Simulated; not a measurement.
# OsN2, HSE06: a self-consistent calculation at fixed positions

Program: an electronic-structure code (development build), plane waves with its own PAW datasets. The cell is a crystal's, with a point defect. It was generated, and needn't be a real material.

## Input

Lengths are in Å, energies in eV and positions fractional. Keys for the starting density, mixing and convergence are left out.

```yaml
crystal:
  lattice:
    - [-0.010053, 2.515043, 2.395506]
    - [2.484876, -0.025286, 2.410739]
    - [2.496184, 2.541584, -0.036594]
  atoms:
    - { symbol: Os, position: [0.971147, 0.031066, 0.035208], spin: 2.0 }
    - { symbol: "N", position: [0.257877, 0.250028, 0.218401] }
    - { symbol: "N", position: [0.741448, 0.763904, 0.760312] }
kpoints:
  mp_grid: { grid: [6, 6, 6], shift: [0, 0, 0] }
magnetization:
  spin_polarized: true
scf:
  occupations: { method: fermi_dirac, width: 0.0179 }
hamiltonian:
  pseudopotentials: { kind: paw }
  xc: hse06
basis:
  ecutwfc: 420
```

## Result

- Free energy: -12149.2514 eV per cell, -4049.7505 eV per atom (its zero depends on the PAW datasets)
- Energy extrapolated to zero smearing: -12149.2509 eV per cell
- Valence electrons: 26
- k-points at the start of the run: 112
- Spin: collinear
- Total spin moment of the cell: about 0.7 μB

Electrons near each atom are the smooth valence density's integral over a sphere (radii in Å: Os 1.40, N 1.02). The spheres may overlap, only waves up to 11 Å⁻¹ are summed, and the values aren't ionic charges. The spin moments are the program's own, from other spheres that don't overlap.

| Atom | Electrons | Spin moment, μB |
|---|---|---|
| Os 1 | 15.14 | 0.23 |
| N 2 | 4.89 | 0.10 |
| N 3 | 4.85 | 0.15 |

Long-wave Fourier components of the smooth valence density, as its integral over the cell times exp(-iG·r), in electrons:

| h k l | d, Å | Re | Im |
|---|---|---|---|
| 0 0 1 | 2.898 | 9.25 | -1.83 |
| 0 1 0 | 2.880 | 8.67 | -1.66 |
| 1 0 0 | 2.857 | 8.00 | 1.54 |
| 1 1 1 | 2.841 | 7.39 | -2.00 |
| 1 0 1 | 2.541 | 1.73 | -0.70 |
| 0 1 1 | 2.495 | 1.07 | -3.09 |
| 1 1 0 | 2.421 | 1.52 | 0.13 |
| 1 1 2 | 1.781 | 6.67 | -1.50 |
| 1 -1 0 | 1.780 | 6.87 | 1.63 |
| 0 1 -1 | 1.771 | 7.15 | -0.25 |
| 1 0 -1 | 1.745 | 6.56 | 1.32 |
| 2 1 1 | 1.735 | 6.67 | -0.12 |
| 1 2 1 | 1.730 | 6.31 | -1.62 |
| 1 0 2 | 1.533 | 2.18 | -0.72 |

This state isn't known to be the ground state.
